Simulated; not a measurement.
# La2Rh4, HSE06: a self-consistent calculation at fixed positions

Program: an electronic-structure code (development build), plane waves with its own PAW datasets. The cell is a known structure type with other elements put in, at an estimated volume. It was generated, and needn't be a real material.

## Input

Lengths are in Å, energies in eV and positions fractional. Keys for the starting density, mixing and convergence are left out.

```yaml
crystal:
  lattice:
    - [0.0, 3.99624, 3.99624]
    - [3.99624, 0.0, 3.99624]
    - [3.99624, 3.99624, 0.0]
  atoms:
    - { symbol: La, position: [0.0, 0.0, 0.0] }
    - { symbol: La, position: [0.25, 0.25, 0.25] }
    - { symbol: Rh, position: [0.625, 0.625, 0.625] }
    - { symbol: Rh, position: [0.125, 0.625, 0.625] }
    - { symbol: Rh, position: [0.625, 0.625, 0.125] }
    - { symbol: Rh, position: [0.625, 0.125, 0.625] }
kpoints:
  mp_grid: { grid: [2, 2, 2], shift: [0, 0, 0] }
magnetization:
  spin_polarized: false
scf:
  occupations: { method: fermi_dirac }
hamiltonian:
  pseudopotentials: { kind: paw }
  xc: hse06
basis:
  ecutwfc: 420
```

## Result

The hybrid ran on the mesh above. Its free energy and density were then corrected to a 4×4×4 mesh, by adding the change that a PBE run showed between the two meshes.

- Free energy: -38131.8955 eV per cell, -6355.3159 eV per atom (its zero depends on the PAW datasets)
- Valence electrons: 90
- k-points at the start of the run: 3
- Spin: not polarised

Electrons near each atom are the smooth valence density's integral over a sphere (radii in Å: La 1.40, Rh 1.40). The spheres may overlap, only waves up to 11 Å⁻¹ are summed, and the values aren't ionic charges.

| Atom | Electrons |
|---|---|
| La 1 | 8.15 |
| La 2 | 8.15 |
| Rh 3 | 16.15 |
| Rh 4 | 16.15 |
| Rh 5 | 16.15 |
| Rh 6 | 16.15 |

Long-wave Fourier components of the smooth valence density, as its integral over the cell times exp(-iG·r), in electrons:

| h k l | d, Å | Re | Im |
|---|---|---|---|
| 0 1 0 | 4.614 | -12.9 | 12.9 |
| 1 0 0 | 4.614 | -12.9 | 12.9 |
| 1 1 1 | 4.614 | -12.9 | -12.9 |
| 0 0 1 | 4.614 | -12.9 | 12.9 |
| 1 1 2 | 2.826 | 6.94 | 0.00 |
| 1 2 1 | 2.826 | 6.94 | 0.00 |
| 1 -1 0 | 2.826 | 6.94 | 0.00 |
| 2 1 1 | 2.826 | 6.94 | 0.00 |
| 0 1 -1 | 2.826 | 6.94 | 0.00 |
| 1 0 -1 | 2.826 | 6.94 | 0.00 |
| 1 2 2 | 2.410 | 14.7 | -14.7 |
| 2 1 2 | 2.410 | 14.7 | -14.7 |
| 0 2 1 | 2.410 | 14.7 | 14.7 |
| 1 2 0 | 2.410 | 14.7 | 14.7 |

This state isn't known to be the ground state.
